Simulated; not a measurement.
# Ba2CuWO6, r2SCAN: a self-consistent calculation at fixed positions

Program: an electronic-structure code (development build), plane waves with its own PAW datasets. The cell is strained, with displaced atoms. It was generated, and needn't be a real material.

## Input

Lengths are in Å, energies in eV and positions fractional. Keys for the starting density, mixing and convergence are left out.

```yaml
crystal:
  lattice:
    - [0.001453, 5.664268, 0.069772]
    - [5.73297, 0.001453, -0.09759]
    - [2.942947, 2.778713, -4.484688]
  atoms:
    - { symbol: Ba, position: [0.736545, 0.24352, 0.506815] }
    - { symbol: Ba, position: [0.243441, 0.759691, 0.482284] }
    - { symbol: Cu, position: [0.985863, 0.011985, 0.984305] }
    - { symbol: W, position: [0.507688, 0.52434, 0.990521] }
    - { symbol: O, position: [0.260118, 0.280412, 0.984908] }
    - { symbol: O, position: [0.277542, 0.762704, 0.990711] }
    - { symbol: O, position: [0.758671, 0.739068, 0.004622] }
    - { symbol: O, position: [0.720508, 0.23555, 0.978946] }
    - { symbol: O, position: [0.283206, 0.288972, 0.445806] }
    - { symbol: O, position: [0.718159, 0.720734, 0.558661] }
kpoints:
  mp_grid: { grid: [4, 4, 4], shift: [0.5, 0.0, 0.5] }
magnetization:
  spin_polarized: false
scf:
  occupations: { method: fermi_dirac }
  lower_state_search: "off"
hamiltonian:
  pseudopotentials: { kind: paw }
  xc: r2scan
basis:
  ecutwfc: 500
```

## Result

- Free energy: -32377.1746 eV per cell, -3237.7175 eV per atom (its zero depends on the PAW datasets)
- Energy extrapolated to zero smearing: -32377.1253 eV per cell
- Valence electrons: 89
- k-points at the start of the run: 32
- Spin: not polarised

Electrons near each atom are the smooth valence density's integral over a sphere (radii in Å: Ba 1.40, Cu 1.40, W 1.40, O 0.95). The spheres may overlap, only waves up to 11 Å⁻¹ are summed, and the values aren't ionic charges.

| Atom | Electrons |
|---|---|
| Ba 1 | 7.36 |
| Ba 2 | 7.35 |
| Cu 3 | 18.52 |
| W 4 | 13.04 |
| O 5 | 5.67 |
| O 6 | 5.73 |
| O 7 | 5.74 |
| O 8 | 5.69 |
| O 9 | 5.68 |
| O 10 | 5.72 |

Long-wave Fourier components of the smooth valence density, as its integral over the cell times exp(-iG·r), in electrons:

| h k l | d, Å | Re | Im |
|---|---|---|---|
| 0 1 1 | 4.900 | 5.90 | 1.53 |
| 1 0 0 | 4.837 | 1.92 | 1.94 |
| 0 1 0 | 4.751 | 4.42 | 0.34 |
| 1 0 1 | 4.731 | 2.23 | 2.72 |
| 0 0 1 | 4.468 | 25.9 | 3.33 |
| 1 1 1 | 4.030 | 24.5 | 1.05 |
| 1 -1 0 | 4.026 | 24.9 | 3.14 |
| 1 -1 -1 | 3.054 | 20.1 | 1.83 |
| 1 1 2 | 3.002 | 18.5 | 6.04 |
| 1 1 0 | 2.983 | 19.6 | 0.61 |
| 1 -1 1 | 2.931 | 18.6 | 4.92 |
| 0 2 1 | 2.865 | 18.6 | -3.14 |
| 2 0 1 | 2.832 | 18.4 | 4.27 |
| 0 1 2 | 2.680 | 12.1 | 1.85 |

This state isn't known to be the ground state.
